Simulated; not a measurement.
# ReRh2O6Ca, r2SCAN: a self-consistent calculation at fixed positions

Program: an electronic-structure code (development build), plane waves with its own PAW datasets. The cell is a known structure type with other elements put in, at an estimated volume. It was generated, and needn't be a real material.

## Input

Lengths are in Å, energies in eV and positions fractional. Keys for the starting density, mixing and convergence are left out.

```yaml
crystal:
  lattice:
    - [0.0, 5.21912587, 0.0]
    - [5.21912587, 0.0, 0.0]
    - [2.60956294, 2.60956294, -3.70670267]
  atoms:
    - { symbol: Re, position: [0.0, 0.0, 0.0] }
    - { symbol: Rh, position: [0.75, 0.25, 0.5] }
    - { symbol: Rh, position: [0.25, 0.75, 0.5] }
    - { symbol: O, position: [0.257, 0.212, 0.0] }
    - { symbol: O, position: [0.212, 0.743, 0.0] }
    - { symbol: O, position: [0.743, 0.788, 0.0] }
    - { symbol: O, position: [0.788, 0.257, 0.0] }
    - { symbol: O, position: [0.231, 0.231, 0.538] }
    - { symbol: O, position: [0.769, 0.769, 0.462] }
    - { symbol: Ca, position: [0.5, 0.5, 0.0] }
kpoints:
  mp_grid: { grid: [4, 4, 5], shift: [0.5, 0.5, 0.0] }
magnetization:
  spin_polarized: false
scf:
  occupations: { method: fermi_dirac }
  lower_state_search: "off"
hamiltonian:
  pseudopotentials: { kind: paw }
  xc: r2scan
basis:
  ecutwfc: 500
```

## Result

- Free energy: -28931.4210 eV per cell, -2893.1421 eV per atom (its zero depends on the PAW datasets)
- Energy extrapolated to zero smearing: -28931.1883 eV per cell
- Valence electrons: 95
- k-points at the start of the run: 40
- Spin: not polarised

Electrons near each atom are the smooth valence density's integral over a sphere (radii in Å: Re 1.40, Rh 1.40, O 0.95, Ca 1.40). The spheres may overlap, only waves up to 11 Å⁻¹ are summed, and the values aren't ionic charges.

| Atom | Electrons |
|---|---|
| Re 1 | 17.46 |
| Rh 2 | 15.72 |
| Rh 3 | 15.72 |
| O 4 | 5.95 |
| O 5 | 5.95 |
| O 6 | 5.95 |
| O 7 | 5.95 |
| O 8 | 5.97 |
| O 9 | 5.97 |
| Ca 10 | 10.16 |

Long-wave Fourier components of the smooth valence density, as its integral over the cell times exp(-iG·r), in electrons:

| h k l | d, Å | Re | Im |
|---|---|---|---|
| 0 1 1 | 4.268 | 6.45 | 0.00 |
| 1 0 1 | 4.268 | 6.45 | 0.00 |
| 0 1 0 | 4.268 | 6.45 | 0.00 |
| 1 0 0 | 4.268 | 6.45 | 0.00 |
| 0 0 1 | 3.707 | 2.00 | 0.00 |
| 1 1 1 | 3.691 | 1.50 | 0.00 |
| 1 -1 0 | 3.691 | 1.50 | 0.00 |
| 1 1 2 | 2.615 | 22.8 | 0.00 |
| 1 1 0 | 2.615 | 22.8 | 0.00 |
| 1 -1 1 | 2.615 | 22.8 | 0.00 |
| 1 -1 -1 | 2.615 | 22.8 | 0.00 |
| 0 2 1 | 2.610 | 23.6 | 0.00 |
| 2 0 1 | 2.610 | 23.6 | 0.00 |
| 0 1 2 | 2.233 | 0.15 | 0.00 |

This state isn't known to be the ground state.
